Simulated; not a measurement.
# V2Cd2O8, a composed functional +U: a self-consistent calculation at fixed positions

Program: an electronic-structure code (development build), plane waves with its own PAW datasets. The cell is a known structure type with other elements put in, at an estimated volume. It was generated, and needn't be a real material.

## Input

Lengths are in Å, energies in eV and positions fractional. Keys for the starting density, mixing and convergence are left out.

```yaml
crystal:
  lattice:
    - [0.0, 5.183883, 0.0]
    - [5.183883, 0.0, 0.0]
    - [2.591941, 2.591941, -5.628273]
  atoms:
    - { symbol: V, position: [0.375, 0.125, 0.75] }
    - { symbol: V, position: [0.625, 0.875, 0.25] }
    - { symbol: Cd, position: [0.875, 0.625, 0.75] }
    - { symbol: Cd, position: [0.125, 0.375, 0.25] }
    - { symbol: O, position: [0.1331, 0.2821, 0.9158] }
    - { symbol: O, position: [0.7821, 0.9511, 0.4158] }
    - { symbol: O, position: [0.4511, 0.8021, 0.9158] }
    - { symbol: O, position: [0.3021, 0.6331, 0.4158] }
    - { symbol: O, position: [0.8669, 0.7179, 0.0842] }
    - { symbol: O, position: [0.2179, 0.0489, 0.5842] }
    - { symbol: O, position: [0.5489, 0.1979, 0.0842] }
    - { symbol: O, position: [0.6979, 0.3669, 0.5842] }
kpoints:
  mp_grid: { grid: [4, 4, 3], shift: [0.5, 0.5, 0.0] }
magnetization:
  spin_polarized: false
scf:
  occupations: { method: fermi_dirac }
  lower_state_search: "off"
hamiltonian:
  pseudopotentials: { kind: paw }
  xc: { exchange: r2scan, correlation: pbe }
  hubbard:
    projectors: atomic
    sites: [{ species: V, l: d, u: 2.63, j: 0.72 }]
basis:
  ecutwfc: 500
```

## Result

- Free energy: -26913.1741 eV per cell, -2242.7645 eV per atom (its zero depends on the PAW datasets)
- Energy extrapolated to zero smearing: -26913.0009 eV per cell
- Valence electrons: 114
- k-points at the start of the run: 24
- Spin: not polarised

Electrons near each atom are the smooth valence density's integral over a sphere (radii in Å: V 1.40, Cd 1.40, O 0.95). The spheres may overlap, only waves up to 11 Å⁻¹ are summed, and the values aren't ionic charges.

| Atom | Electrons |
|---|---|
| V 1 | 14.08 |
| V 2 | 14.08 |
| Cd 3 | 18.43 |
| Cd 4 | 18.43 |
| O 5 | 5.64 |
| O 6 | 5.64 |
| O 7 | 5.64 |
| O 8 | 5.64 |
| O 9 | 5.64 |
| O 10 | 5.64 |
| O 11 | 5.64 |
| O 12 | 5.64 |

Eigenvalues of the Hubbard occupation matrices (for one spin):

- V 1 3d: 0.39 0.41 0.47 0.47 0.50
- V 2 3d: 0.39 0.41 0.47 0.47 0.50

Long-wave Fourier components of the smooth valence density, as its integral over the cell times exp(-iG·r), in electrons:

| h k l | d, Å | Re | Im |
|---|---|---|---|
| 0 1 0 | 4.709 | -4.51 | 0.00 |
| 0 1 1 | 4.709 | -4.51 | 0.00 |
| 1 0 0 | 4.709 | 4.51 | 0.00 |
| 1 0 1 | 4.709 | -4.51 | 0.00 |
| 1 1 0 | 3.072 | -44.3 | 0.00 |
| 1 1 2 | 3.072 | 44.3 | 0.00 |
| 1 -1 1 | 3.072 | 44.3 | 0.00 |
| 1 -1 -1 | 3.072 | -44.3 | 0.00 |
| 0 1 2 | 3.039 | 1.43 | 0.00 |
| 1 0 2 | 3.039 | -1.43 | 0.00 |
| 0 1 -1 | 3.039 | 1.43 | 0.00 |
| 1 0 -1 | 3.039 | 1.43 | 0.00 |
| 0 0 2 | 2.814 | -24.6 | 0.00 |
| 0 2 1 | 2.592 | 16.3 | 0.00 |

This state isn't known to be the ground state.
